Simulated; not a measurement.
# F2S2Ho2, RPBE +U: a self-consistent calculation at fixed positions

Program: an electronic-structure code (development build), plane waves with its own PAW datasets. The cell is a slab in vacuum. It was generated, and needn't be a real material.

## Input

Lengths are in Å, energies in eV and positions fractional. Keys for the starting density, mixing and convergence are left out.

```yaml
crystal:
  lattice:
    - [3.768003, 0.0, 0.0]
    - [0.069649, 6.948984, 0.0]
    - [0.0, 0.0, 13.358021]
  atoms:
    - { symbol: F, position: [0.225669, 0.998155, 0.056646] }
    - { symbol: F, position: [0.769155, 0.007323, 0.215183] }
    - { symbol: S, position: [0.788607, 0.663753, 0.085487] }
    - { symbol: S, position: [0.248116, 0.339171, 0.213168] }
    - { symbol: Ho, position: [0.770029, 0.2057, 0.072655], spin: 4.0 }
    - { symbol: Ho, position: [0.305267, 0.751761, 0.224212], spin: -4.0 }
kpoints:
  mp_grid: { grid: [5, 3, 1], shift: [0.0, 0.5, 0.0] }
magnetization:
  spin_polarized: true
scf:
  occupations: { method: fermi_dirac }
hamiltonian:
  pseudopotentials: { kind: paw }
  xc: rpbe
  hubbard:
    projectors: all-electron-ortho-atomic
    sites: [{ species: Ho, l: f, u_eff: 5.88 }]
basis:
  ecutwfc: 420
```

## Result

- Free energy: -26099.2958 eV per cell, -4349.8826 eV per atom (its zero depends on the PAW datasets)
- Energy extrapolated to zero smearing: -26099.2632 eV per cell
- Valence electrons: 68
- k-points at the start of the run: 8
- Spin: collinear
- Total spin moment of the cell: about 0.0 μB

Electrons near each atom are the smooth valence density's integral over a sphere (radii in Å: F 0.96, S 1.32, Ho 1.40). The spheres may overlap, only waves up to 11 Å⁻¹ are summed, and the values aren't ionic charges. The spin moments are the program's own, from other spheres that don't overlap.

| Atom | Electrons | Spin moment, μB |
|---|---|---|
| F 1 | 6.69 | 0.00 |
| F 2 | 6.69 | 0.00 |
| S 3 | 5.27 | 0.03 |
| S 4 | 5.26 | 0.00 |
| Ho 5 | 18.64 | 3.86 |
| Ho 6 | 18.65 | -3.90 |

Long-wave Fourier components of the smooth valence density, as its integral over the cell times exp(-iG·r), in electrons:

| h k l | d, Å | Re | Im |
|---|---|---|---|
| 0 0 1 | 13.358 | 35.9 | -46.9 |
| 0 1 0 | 6.949 | 13.2 | 0.52 |
| 0 0 2 | 6.679 | -9.56 | -35.1 |
| 0 1 1 | 6.165 | 17.0 | -16.8 |
| 0 1 -1 | 6.165 | 1.62 | -2.40 |
| 0 1 2 | 4.815 | -2.98 | -27.6 |
| 0 1 -2 | 4.815 | 8.57 | -12.6 |
| 0 0 3 | 4.453 | -8.39 | -3.14 |
| 1 0 0 | 3.768 | -0.69 | 0.70 |
| 0 1 3 | 3.749 | -20.8 | -12.1 |
| 0 1 -3 | 3.749 | 23.7 | -4.05 |
| 1 0 1 | 3.626 | -2.61 | 11.5 |
| 1 0 -1 | 3.626 | 7.80 | 6.14 |
| 0 2 0 | 3.474 | -18.2 | -7.79 |

This state isn't known to be the ground state. An open f shell has many self-consistent states, and a run often ends in a higher one.
